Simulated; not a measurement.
# Sb12Pd12La12, a composed functional +U: a self-consistent calculation at fixed positions

Program: an electronic-structure code (development build), plane waves with its own PAW datasets. The cell is a slab in vacuum. It was generated, and needn't be a real material.

## Input

Lengths are in Å, energies in eV and positions fractional. Keys for the starting density, mixing and convergence are left out.

```yaml
crystal:
  lattice:
    - [7.883531, 0.0, 0.0]
    - [0.320552, 8.012757, 0.0]
    - [0.0, 0.0, 28.81925573]
  atoms:
    - { symbol: Sb, position: [0.584673, 0.238388, 0.2958009] }
    - { symbol: Sb, position: [0.079553, 0.227959, 0.3796812] }
    - { symbol: Sb, position: [0.576884, 0.229211, 0.4583496] }
    - { symbol: Sb, position: [0.089814, 0.225609, 0.5371021] }
    - { symbol: Sb, position: [0.587369, 0.226659, 0.62887063] }
    - { symbol: Sb, position: [0.092428, 0.210766, 0.70058588] }
    - { symbol: Sb, position: [0.914903, 0.732379, 0.30394506] }
    - { symbol: Sb, position: [0.419902, 0.747199, 0.37451135] }
    - { symbol: Sb, position: [0.918342, 0.748349, 0.45811104] }
    - { symbol: Sb, position: [0.418381, 0.714289, 0.53803077] }
    - { symbol: Sb, position: [0.933357, 0.727092, 0.61652733] }
    - { symbol: Sb, position: [0.397189, 0.710409, 0.70505831] }
    - { symbol: Pd, position: [0.567397, 0.765458, 0.29734107] }
    - { symbol: Pd, position: [0.105581, 0.744286, 0.37765658] }
    - { symbol: Pd, position: [0.576767, 0.741701, 0.45262218] }
    - { symbol: Pd, position: [0.083642, 0.729172, 0.53914774] }
    - { symbol: Pd, position: [0.596994, 0.707466, 0.62157836] }
    - { symbol: Pd, position: [0.08579, 0.702734, 0.70291121] }
    - { symbol: Pd, position: [0.902272, 0.241473, 0.29494169] }
    - { symbol: Pd, position: [0.409968, 0.243361, 0.37795091] }
    - { symbol: Pd, position: [0.926232, 0.247743, 0.46514555] }
    - { symbol: Pd, position: [0.437109, 0.238931, 0.53804448] }
    - { symbol: Pd, position: [0.906883, 0.20182, 0.61954643] }
    - { symbol: Pd, position: [0.398823, 0.232044, 0.70250172] }
    - { symbol: La, position: [0.259709, 0.003252, 0.29947628] }
    - { symbol: La, position: [0.755445, 0.994663, 0.37502138] }
    - { symbol: La, position: [0.248418, 0.992217, 0.46089065] }
    - { symbol: La, position: [0.765736, 0.986501, 0.54099686] }
    - { symbol: La, position: [0.268023, 0.991211, 0.61851265] }
    - { symbol: La, position: [0.748305, 0.965673, 0.70286368] }
    - { symbol: La, position: [0.255822, 0.495405, 0.29973039] }
    - { symbol: La, position: [0.752795, 0.497188, 0.38155682] }
    - { symbol: La, position: [0.250534, 0.480547, 0.45632864] }
    - { symbol: La, position: [0.738672, 0.486344, 0.54329294] }
    - { symbol: La, position: [0.24628, 0.47207, 0.62616505] }
    - { symbol: La, position: [0.752824, 0.462962, 0.70333807] }
kpoints:
  mp_grid: { grid: [3, 3, 1], shift: [0.0, 0.0, 0.0] }
magnetization:
  spin_polarized: false
scf:
  occupations: { method: fermi_dirac }
  lower_state_search: "off"
hamiltonian:
  pseudopotentials: { kind: paw }
  xc:
    exchange: { pbe: { weight: 1.0, kappa: 0.83, mu: 0.1343 } }
    correlation: lyp
  hubbard:
    projectors: all-electron-ortho-atomic
    sites: [{ species: Pd, l: d, u_eff: 1.76 }]
efield:
  axis: 3
  dipole_correction: true
basis:
  ecutwfc: 420
```

## Result

- Free energy: -233605.4512 eV per cell, -6489.0403 eV per atom (its zero depends on the PAW datasets)
- Energy extrapolated to zero smearing: -233605.2794 eV per cell
- Valence electrons: 528
- k-points at the start of the run: 5
- Spin: not polarised

Electrons near each atom are the smooth valence density's integral over a sphere (radii in Å: Sb 1.40, Pd 1.40, La 1.40). The spheres may overlap, only waves up to 11 Å⁻¹ are summed, and the values aren't ionic charges.

| Atom | Electrons |
|---|---|
| Sb 1 | 13.27 |
| Sb 2 | 13.34 |
| Sb 3 | 13.37 |
| Sb 4 | 13.42 |
| Sb 5 | 13.40 |
| Sb 6 | 13.31 |
| Sb 7 | 13.27 |
| Sb 8 | 13.48 |
| Sb 9 | 13.33 |
| Sb 10 | 13.32 |
| Sb 11 | 13.36 |
| Sb 12 | 13.23 |
| Pd 13 | 17.33 |
| Pd 14 | 17.53 |
| Pd 15 | 17.44 |
| Pd 16 | 17.50 |
| Pd 17 | 17.36 |
| Pd 18 | 17.34 |
| Pd 19 | 17.28 |
| Pd 20 | 17.46 |
| Pd 21 | 17.50 |
| Pd 22 | 17.43 |
| Pd 23 | 17.45 |
| Pd 24 | 17.42 |
| La 25 | 8.18 |
| La 26 | 8.21 |
| La 27 | 8.22 |
| La 28 | 8.19 |
| La 29 | 8.18 |
| La 30 | 8.13 |
| La 31 | 8.16 |
| La 32 | 8.19 |
| La 33 | 8.19 |
| La 34 | 8.20 |
| La 35 | 8.21 |
| La 36 | 8.15 |

Eigenvalues of the Hubbard occupation matrices (for one spin):

- Pd 13 4d: 0.92 0.94 0.95 0.96 0.96
- Pd 14 4d: 0.92 0.93 0.94 0.95 0.96
- Pd 15 4d: 0.93 0.93 0.95 0.96 0.96
- Pd 16 4d: 0.92 0.93 0.95 0.96 0.96
- Pd 17 4d: 0.92 0.93 0.94 0.95 0.96
- Pd 18 4d: 0.93 0.94 0.95 0.96 0.97
- Pd 19 4d: 0.93 0.95 0.96 0.96 0.97
- Pd 20 4d: 0.92 0.93 0.94 0.95 0.96
- Pd 21 4d: 0.92 0.93 0.95 0.96 0.96
- Pd 22 4d: 0.92 0.93 0.95 0.96 0.96
- Pd 23 4d: 0.92 0.93 0.95 0.95 0.96
- Pd 24 4d: 0.93 0.94 0.95 0.96 0.96

Long-wave Fourier components of the smooth valence density, as its integral over the cell times exp(-iG·r), in electrons:

| h k l | d, Å | Re | Im |
|---|---|---|---|
| 0 0 1 | 28.819 | -346 | -1.26 |
| 0 0 2 | 14.410 | 14.7 | 3.17 |
| 0 0 3 | 9.606 | 119 | -3.36 |
| 0 1 0 | 8.013 | 0.55 | -2.86 |
| 1 0 0 | 7.877 | -2.27 | -5.35 |
| 0 1 1 | 7.720 | 1.89 | -5.46 |
| 0 1 -1 | 7.720 | -3.39 | 7.99 |
| 1 0 1 | 7.598 | 13.0 | 7.23 |
| 1 0 -1 | 7.598 | -13.9 | -2.13 |
| 0 0 4 | 7.205 | -16.1 | 0.36 |
| 0 1 2 | 7.003 | -4.77 | 4.95 |
| 0 1 -2 | 7.003 | 5.93 | -4.36 |
| 1 0 2 | 6.912 | 7.49 | -2.09 |
| 1 0 -2 | 6.912 | 1.57 | 6.34 |

This state isn't known to be the ground state.
